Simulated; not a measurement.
# Ca2IP, PBE with spin-orbit coupling: a self-consistent calculation at fixed positions

Program: an electronic-structure code (development build), plane waves with its own PAW datasets. The cell matches entry 1538036 of the Crystallography Open Database, at 1.035 times its volume per atom.

## Input

Lengths are in Å, energies in eV and positions fractional. Keys for the starting density, mixing and convergence are left out.

```yaml
crystal:
  lattice:
    - [4.360189, 0.0, 0.0]
    - [-2.180094, 3.776035, 0.0]
    - [-2.180094, 1.258678, 7.482802]
  atoms:
    - { symbol: Ca, position: [0.2297, 0.7703, 0.6891] }
    - { symbol: Ca, position: [0.7703, 0.2297, 0.3109] }
    - { symbol: I, position: [0.0, 0.0, 0.0] }
    - { symbol: P, position: [0.5, 0.5, 0.5] }
kpoints:
  mp_grid: { grid: [5, 5, 3], shift: [0.0, 0.0, 0.5] }
magnetization:
  noncollinear: true
  spin_orbit: true
scf:
  occupations: { method: gaussian, width: 0.1342 }
hamiltonian:
  pseudopotentials: { kind: paw_fr }
  xc: pbe
basis:
  ecutwfc: 420
```

## Result

- Free energy: -11911.1209 eV per cell, -2977.7802 eV per atom (its zero depends on the PAW datasets)
- Energy extrapolated to zero smearing: -11911.1209 eV per cell
- Valence electrons: 42
- k-points at the start of the run: 24
- Spin: spinor wavefunctions, with every site's spin moment under 0.01 μB

Electrons near each atom are the smooth valence density's integral over a sphere (radii in Å: Ca 1.40, I 1.40, P 1.39). The spheres may overlap, only waves up to 11 Å⁻¹ are summed, and the values aren't ionic charges.

| Atom | Electrons |
|---|---|
| Ca 1 | 8.41 |
| Ca 2 | 8.41 |
| I 3 | 15.14 |
| P 4 | 4.51 |

Long-wave Fourier components of the smooth valence density, as its integral over the cell times exp(-iG·r), in electrons:

| h k l | d, Å | Re | Im |
|---|---|---|---|
| 0 0 1 | 7.483 | 4.36 | 0.00 |
| 0 0 2 | 3.741 | 5.36 | 0.00 |
| 1 0 0 | 3.724 | 10.8 | 0.00 |
| 0 1 0 | 3.724 | 10.8 | 0.00 |
| 1 -1 -1 | 3.724 | 10.8 | 0.00 |
| 1 0 -1 | 3.579 | 1.92 | 0.00 |
| 1 -1 0 | 3.579 | 1.92 | 0.00 |
| 0 1 1 | 3.579 | 1.92 | 0.00 |
| 1 0 1 | 3.133 | 22.6 | 0.00 |
| 0 1 -1 | 3.133 | 22.6 | 0.00 |
| 1 -1 -2 | 3.133 | 22.6 | 0.00 |
| 0 1 2 | 2.890 | 14.7 | 0.00 |
| 1 0 -2 | 2.890 | 14.7 | 0.00 |
| 1 -1 1 | 2.890 | 14.7 | 0.00 |

This state isn't known to be the ground state.
